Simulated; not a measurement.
# Sb4Pd2Nd2, a composed functional: a self-consistent calculation at fixed positions

Program: an electronic-structure code (development build), plane waves with its own PAW datasets. The cell is strained, with displaced atoms. It was generated, and needn't be a real material.

## Input

Lengths are in Å, energies in eV and positions fractional. Keys for the starting density, mixing and convergence are left out.

```yaml
crystal:
  lattice:
    - [4.35372, -0.015203, 0.012925]
    - [-0.015203, 4.558892, -0.073959]
    - [0.028248, -0.161633, 9.792273]
  atoms:
    - { symbol: Sb, position: [0.74726, 0.251065, 0.505932] }
    - { symbol: Sb, position: [0.230539, 0.760711, 0.500306] }
    - { symbol: Pd, position: [0.73995, 0.242316, 0.987436] }
    - { symbol: Pd, position: [0.253515, 0.742072, 0.991538] }
    - { symbol: Nd, position: [0.22128, 0.241582, 0.262451] }
    - { symbol: Nd, position: [0.754387, 0.772513, 0.737534] }
    - { symbol: Sb, position: [0.260155, 0.237467, 0.666196] }
    - { symbol: Sb, position: [0.768081, 0.767189, 0.335815] }
kpoints:
  mp_grid: { grid: [4, 4, 2], shift: [0.5, 0.0, 0.5] }
magnetization:
  spin_polarized: false
scf:
  occupations: { method: methfessel_paxton, width: 0.0854 }
  lower_state_search: "off"
hamiltonian:
  pseudopotentials: { kind: paw }
  xc:
    exchange: { pbe: { weight: 1.0, kappa: 1.003, mu: 0.1308 } }
    correlation: { pbe: { weight: 1.0, beta: 0.0508 } }
basis:
  ecutwfc: 420
```

## Result

- Free energy: -53956.4112 eV per cell, -6744.5514 eV per atom (its zero depends on the PAW datasets)
- Energy extrapolated to zero smearing: -53956.4078 eV per cell
- Valence electrons: 124
- k-points at the start of the run: 16
- Spin: not polarised

Electrons near each atom are the smooth valence density's integral over a sphere (radii in Å: Sb 1.40, Pd 1.40, Nd 1.40). The spheres may overlap, only waves up to 11 Å⁻¹ are summed, and the values aren't ionic charges.

| Atom | Electrons |
|---|---|
| Sb 1 | 13.50 |
| Sb 2 | 13.51 |
| Pd 3 | 16.94 |
| Pd 4 | 16.93 |
| Nd 5 | 11.58 |
| Nd 6 | 11.60 |
| Sb 7 | 13.39 |
| Sb 8 | 13.39 |

Long-wave Fourier components of the smooth valence density, as its integral over the cell times exp(-iG·r), in electrons:

| h k l | d, Å | Re | Im |
|---|---|---|---|
| 0 0 1 | 9.788 | -10.1 | 2.93 |
| 0 0 2 | 4.894 | 22.5 | 3.23 |
| 0 1 0 | 4.557 | 4.76 | -0.11 |
| 1 0 0 | 4.354 | 2.50 | 0.18 |
| 0 1 -1 | 4.184 | -3.64 | -0.60 |
| 0 1 1 | 4.080 | 0.00 | 0.48 |
| 1 0 1 | 3.986 | -2.25 | -3.33 |
| 1 0 -1 | 3.970 | -3.31 | 2.87 |
| 0 1 -2 | 3.391 | 12.6 | 0.20 |
| 0 1 2 | 3.282 | -15.8 | 0.54 |
| 0 0 3 | 3.263 | 28.0 | 5.65 |
| 1 0 2 | 3.262 | -15.7 | 1.56 |
| 1 0 -2 | 3.244 | 12.2 | -1.47 |
| 1 -1 0 | 3.159 | -10.3 | -0.95 |

This state isn't known to be the ground state.
